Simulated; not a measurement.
# Nd4Pd4P4, PBE: a self-consistent calculation at fixed positions

Program: an electronic-structure code (development build), plane waves with its own PAW datasets. The cell is strained, with displaced atoms. It was generated, and needn't be a real material.

## Input

Lengths are in Å, energies in eV and positions fractional. Keys for the starting density, mixing and convergence are left out.

```yaml
crystal:
  lattice:
    - [6.306924, 3.601292, -0.015896]
    - [-2.026712, 3.470355, 0.010211]
    - [2.116355, 3.543564, 7.298915]
  atoms:
    - { symbol: Nd, position: [0.241617, 0.269586, 0.502051] }
    - { symbol: Nd, position: [0.761879, 0.777347, 0.503243] }
    - { symbol: Nd, position: [0.999961, 0.977604, 0.991096] }
    - { symbol: Nd, position: [0.489831, 0.491838, 0.012334] }
    - { symbol: Pd, position: [0.481599, 0.128086, 0.744122] }
    - { symbol: Pd, position: [0.9615, 0.606554, 0.762788] }
    - { symbol: Pd, position: [0.067714, 0.385236, 0.236791] }
    - { symbol: Pd, position: [0.537288, 0.863519, 0.245725] }
    - { symbol: P, position: [0.30253, 0.610961, 0.751916] }
    - { symbol: P, position: [0.797392, 0.150775, 0.748118] }
    - { symbol: P, position: [0.197166, 0.880778, 0.258938] }
    - { symbol: P, position: [0.702011, 0.331186, 0.265527] }
kpoints:
  mp_grid: { grid: [3, 5, 3], shift: [0.0, 0.0, 0.5] }
magnetization:
  spin_polarized: false
scf:
  occupations: { method: fermi_dirac }
  lower_state_search: "off"
hamiltonian:
  pseudopotentials: { kind: paw }
  xc: pbe
basis:
  ecutwfc: 420
```

## Result

- Free energy: -60245.0119 eV per cell, -5020.4177 eV per atom (its zero depends on the PAW datasets)
- Energy extrapolated to zero smearing: -60243.8871 eV per cell
- Valence electrons: 148
- k-points at the start of the run: 23
- Spin: not polarised

Electrons near each atom are the smooth valence density's integral over a sphere (radii in Å: Nd 1.40, Pd 1.40, P 1.39). The spheres may overlap, only waves up to 11 Å⁻¹ are summed, and the values aren't ionic charges.

| Atom | Electrons |
|---|---|
| Nd 1 | 11.67 |
| Nd 2 | 11.69 |
| Nd 3 | 11.67 |
| Nd 4 | 11.70 |
| Pd 5 | 17.72 |
| Pd 6 | 17.75 |
| Pd 7 | 17.79 |
| Pd 8 | 17.68 |
| P 9 | 4.91 |
| P 10 | 5.10 |
| P 11 | 5.16 |
| P 12 | 4.86 |

Long-wave Fourier components of the smooth valence density, as its integral over the cell times exp(-iG·r), in electrons:

| h k l | d, Å | Re | Im |
|---|---|---|---|
| 0 0 1 | 7.302 | 1.83 | 0.17 |
| 1 0 0 | 6.514 | 0.12 | -1.60 |
| 1 0 1 | 6.491 | -3.86 | 0.92 |
| 1 0 -1 | 4.052 | 5.57 | -2.43 |
| 1 0 2 | 4.035 | 1.21 | 4.23 |
| 0 1 1 | 3.880 | 0.18 | 1.63 |
| 0 1 0 | 3.870 | -2.07 | -0.38 |
| 0 0 2 | 3.651 | -30.3 | -1.85 |
| 2 0 1 | 3.631 | 2.91 | 3.95 |
| 1 -1 0 | 3.531 | -1.09 | 4.20 |
| 1 1 1 | 3.502 | -0.09 | -0.16 |
| 2 0 0 | 3.257 | 35.4 | -5.10 |
| 2 0 2 | 3.246 | -37.0 | 6.04 |
| 1 -1 -1 | 3.187 | -34.9 | 2.11 |

This state isn't known to be the ground state.
